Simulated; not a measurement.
# Cu2O4Rb2, PBE: a self-consistent calculation at fixed positions

Program: an electronic-structure code (development build), plane waves with its own PAW datasets. The cell matches entry 1527506 of the Crystallography Open Database, at 1.035 times its volume per atom.

## Input

Lengths are in Å, energies in eV and positions fractional. Keys for the starting density, mixing and convergence are left out.

```yaml
crystal:
  lattice:
    - [4.835689, 0.0, 0.0]
    - [2.417844, -6.080019, 0.0]
    - [0.0, 0.0, -5.493262]
  atoms:
    - { symbol: Cu, position: [0.0, 0.0, 0.75], spin: 1, spin_axis: [0.08826, 0.35927, 0.92905] }
    - { symbol: Cu, position: [0.0, 0.0, 0.25], spin: 1, spin_axis: [0.00228, -0.80221, 0.59704] }
    - { symbol: O, position: [0.104, 0.792, 0.0] }
    - { symbol: O, position: [0.896, 0.208, 0.5] }
    - { symbol: O, position: [0.896, 0.208, 0.0] }
    - { symbol: O, position: [0.104, 0.792, 0.5] }
    - { symbol: Rb, position: [0.308, 0.384, 0.75] }
    - { symbol: Rb, position: [0.692, 0.616, 0.25] }
kpoints:
  mp_grid: { grid: [4, 3, 4], shift: [0.0, 0.0, 0.5] }
magnetization:
  noncollinear: true
  spin_orbit: false
scf:
  occupations: { method: gaussian, width: 0.1456 }
hamiltonian:
  pseudopotentials: { kind: paw }
  xc: pbe
basis:
  ecutwfc: 420
```

## Result

- Free energy: -22052.8436 eV per cell, -2756.6054 eV per atom (its zero depends on the PAW datasets)
- Energy extrapolated to zero smearing: -22052.8436 eV per cell
- Valence electrons: 80
- k-points at the start of the run: 14
- Spin: spinor wavefunctions, with every site's spin moment under 0.01 μB

Electrons near each atom are the smooth valence density's integral over a sphere (radii in Å: Cu 1.40, O 0.95, Rb 1.40). The spheres may overlap, only waves up to 11 Å⁻¹ are summed, and the values aren't ionic charges.

| Atom | Electrons |
|---|---|
| Cu 1 | 19.60 |
| Cu 2 | 19.60 |
| O 3 | 5.58 |
| O 4 | 5.58 |
| O 5 | 5.58 |
| O 6 | 5.58 |
| Rb 7 | 7.49 |
| Rb 8 | 7.49 |

Long-wave Fourier components of the smooth valence density, as its integral over the cell times exp(-iG·r), in electrons:

| h k l | d, Å | Re | Im |
|---|---|---|---|
| 0 1 0 | 6.080 | 30.2 | 0.00 |
| 1 0 0 | 4.493 | 45.7 | 0.00 |
| 1 1 0 | 4.493 | 45.7 | 0.00 |
| 0 1 1 | 4.076 | 7.62 | 0.00 |
| 0 1 -1 | 4.076 | -7.62 | 0.00 |
| 1 0 1 | 3.478 | 9.30 | 0.00 |
| 1 0 -1 | 3.478 | -9.30 | 0.00 |
| 1 1 1 | 3.478 | -9.30 | 0.00 |
| 1 1 -1 | 3.478 | 9.30 | 0.00 |
| 1 2 0 | 3.106 | 29.9 | 0.00 |
| 1 -1 0 | 3.106 | 29.9 | 0.00 |
| 0 2 0 | 3.040 | 14.0 | 0.00 |
| 0 0 2 | 2.747 | -18.0 | 0.00 |
| 1 2 1 | 2.704 | 3.36 | 0.00 |

This state isn't known to be the ground state.
